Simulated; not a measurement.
# Mo3Si4, r2SCAN: a self-consistent calculation at fixed positions

Program: an electronic-structure code (development build), plane waves with its own PAW datasets. The cell is a crystal's, with a point defect. It was generated, and needn't be a real material.

## Input

Lengths are in Å, energies in eV and positions fractional. Keys for the starting density, mixing and convergence are left out.

```yaml
crystal:
  lattice:
    - [4.818931, -0.011037, -0.04678]
    - [-0.011037, 4.83518, 0.031495]
    - [-0.04678, 0.031495, 4.995233]
  atoms:
    - { symbol: Mo, position: [0.280312, 0.865414, 0.633425] }
    - { symbol: Mo, position: [0.628453, 0.360749, 0.910167] }
    - { symbol: Mo, position: [0.886592, 0.624251, 0.330468] }
    - { symbol: Si, position: [0.845221, 0.848592, 0.826423] }
    - { symbol: Si, position: [0.656629, 0.079507, 0.379332] }
    - { symbol: Si, position: [0.285816, 0.649098, 0.106196] }
    - { symbol: Si, position: [0.171449, 0.293042, 0.619059] }
kpoints:
  mp_grid: { grid: [4, 4, 4], shift: [0.5, 0.0, 0.0] }
magnetization:
  spin_polarized: false
scf:
  occupations: { method: cold, width: 0.0552 }
  lower_state_search: "off"
hamiltonian:
  pseudopotentials: { kind: paw }
  xc: r2scan
basis:
  ecutwfc: 500
```

## Result

- Free energy: -17456.3719 eV per cell, -2493.7674 eV per atom (its zero depends on the PAW datasets)
- Energy extrapolated to zero smearing: -17456.3724 eV per cell
- Valence electrons: 58
- k-points at the start of the run: 32
- Spin: not polarised

Electrons near each atom are the smooth valence density's integral over a sphere (radii in Å: Mo 1.40, Si 1.40). The spheres may overlap, only waves up to 11 Å⁻¹ are summed, and the values aren't ionic charges.

| Atom | Electrons |
|---|---|
| Mo 1 | 13.16 |
| Mo 2 | 12.67 |
| Mo 3 | 12.95 |
| Si 4 | 3.69 |
| Si 5 | 3.47 |
| Si 6 | 3.75 |
| Si 7 | 3.81 |

Long-wave Fourier components of the smooth valence density, as its integral over the cell times exp(-iG·r), in electrons:

| h k l | d, Å | Re | Im |
|---|---|---|---|
| 0 0 1 | 4.994 | -3.91 | 5.10 |
| 0 1 0 | 4.835 | -6.01 | 7.94 |
| 1 0 0 | 4.818 | -0.66 | 3.68 |
| 1 0 -1 | 3.501 | -15.1 | 16.4 |
| 0 1 1 | 3.496 | -2.54 | -3.00 |
| 0 1 -1 | 3.452 | -10.9 | -17.1 |
| 1 0 1 | 3.435 | 0.73 | -0.54 |
| 1 -1 0 | 3.420 | -8.77 | -19.2 |
| 1 1 0 | 3.405 | 4.56 | -2.69 |
| 1 -1 -1 | 2.852 | 3.27 | 2.10 |
| 1 1 -1 | 2.819 | 3.13 | -7.96 |
| 1 1 1 | 2.808 | 12.4 | 16.2 |
| 1 -1 1 | 2.793 | 4.42 | -2.64 |
| 0 0 2 | 2.497 | -1.41 | 4.45 |

This state isn't known to be the ground state.
